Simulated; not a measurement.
# F4Na2V2, LDA +U: a self-consistent calculation at fixed positions

Program: an electronic-structure code (development build), plane waves with its own PAW datasets. The cell is a known structure type with other elements put in, at an estimated volume. It was generated, and needn't be a real material.

## Input

Lengths are in Å, energies in eV and positions fractional. Keys for the starting density, mixing and convergence are left out.

```yaml
crystal:
  lattice:
    - [2.98710902, 0.0, 0.0]
    - [0.0, 6.62200031, 0.0]
    - [0.0, 0.0, 4.99941163]
  atoms:
    - { symbol: F, position: [0.25, 0.172, 0.75] }
    - { symbol: F, position: [0.75, 0.828, 0.25] }
    - { symbol: Na, position: [0.25, 0.133, 0.25] }
    - { symbol: Na, position: [0.75, 0.867, 0.75] }
    - { symbol: F, position: [0.25, 0.582, 0.75] }
    - { symbol: F, position: [0.75, 0.418, 0.25] }
    - { symbol: V, position: [0.25, 0.6265, 0.25], spin: 2, spin_axis: [1.0, 0.0, 0.0] }
    - { symbol: V, position: [0.75, 0.3735, 0.75], spin: 2, spin_axis: [-0.5, 0.86602, 0.0] }
kpoints:
  mp_grid: { grid: [6, 3, 4], shift: [0.5, 0.5, 0.5] }
magnetization:
  noncollinear: true
  spin_orbit: false
scf:
  occupations: { method: fermi_dirac, width: 0.0507 }
hamiltonian:
  pseudopotentials: { kind: paw }
  xc: lda
  hubbard:
    projectors: all-electron-ortho-atomic
    sites: [{ species: V, l: d, u_eff: 3.86 }]
basis:
  ecutwfc: 420
```

## Result

- Free energy: -11827.6723 eV per cell, -1478.4590 eV per atom (its zero depends on the PAW datasets)
- Energy extrapolated to zero smearing: -11827.6656 eV per cell
- Valence electrons: 72
- k-points at the start of the run: 36
- Spin: spinor wavefunctions
- Total spin moment of the cell: about (0.0, 0.0, 0.0) μB

Electrons near each atom are the smooth valence density's integral over a sphere (radii in Å: F 0.96, Na 1.40, V 1.40). The spheres may overlap, only waves up to 11 Å⁻¹ are summed, and the values aren't ionic charges. The spin moments are the program's own, under a smooth weight round each atom that overlaps its neighbours', so an atom can show some of a neighbour's spin and they needn't add up to the total.

| Atom | Electrons | Spin moment (x, y, z), μB |
|---|---|---|
| F 1 | 6.75 | -0.28, 0.16, 0.00 |
| F 2 | 6.75 | 0.28, -0.16, 0.00 |
| Na 3 | 8.38 | -0.02, 0.01, 0.00 |
| Na 4 | 8.38 | 0.02, -0.01, 0.00 |
| F 5 | 6.74 | -0.14, 0.08, 0.00 |
| F 6 | 6.74 | 0.14, -0.08, 0.00 |
| V 7 | 12.50 | 2.31, -1.33, 0.00 |
| V 8 | 12.50 | -2.31, 1.34, 0.00 |

Eigenvalues of the Hubbard occupation matrices (spin and orbital together):

- V 7 3d: 0.03 0.03 0.04 0.05 0.10 0.12 0.47 0.98 0.99 0.99
- V 8 3d: 0.03 0.03 0.04 0.05 0.10 0.12 0.47 0.98 0.99 0.99

Long-wave Fourier components of the smooth valence density, as its integral over the cell times exp(-iG·r), in electrons:

| h k l | d, Å | Re | Im |
|---|---|---|---|
| 0 1 0 | 6.622 | -10.6 | 0.00 |
| 0 1 1 | 3.990 | 7.99 | 0.00 |
| 0 1 -1 | 3.990 | -7.99 | 0.00 |
| 0 2 0 | 3.311 | -2.27 | 0.00 |
| 0 2 1 | 2.760 | -11.1 | 0.00 |
| 0 2 -1 | 2.760 | 11.1 | 0.00 |
| 1 1 0 | 2.723 | -2.18 | 0.00 |
| 1 -1 0 | 2.723 | 2.18 | 0.00 |
| 1 0 1 | 2.564 | -7.63 | 0.00 |
| 1 0 -1 | 2.564 | 7.63 | 0.00 |
| 0 0 2 | 2.500 | -46.2 | 0.00 |
| 1 1 1 | 2.391 | -1.81 | 0.00 |
| 1 1 -1 | 2.391 | 1.81 | 0.00 |
| 1 -1 1 | 2.391 | -1.81 | 0.00 |

This state isn't known to be the ground state.
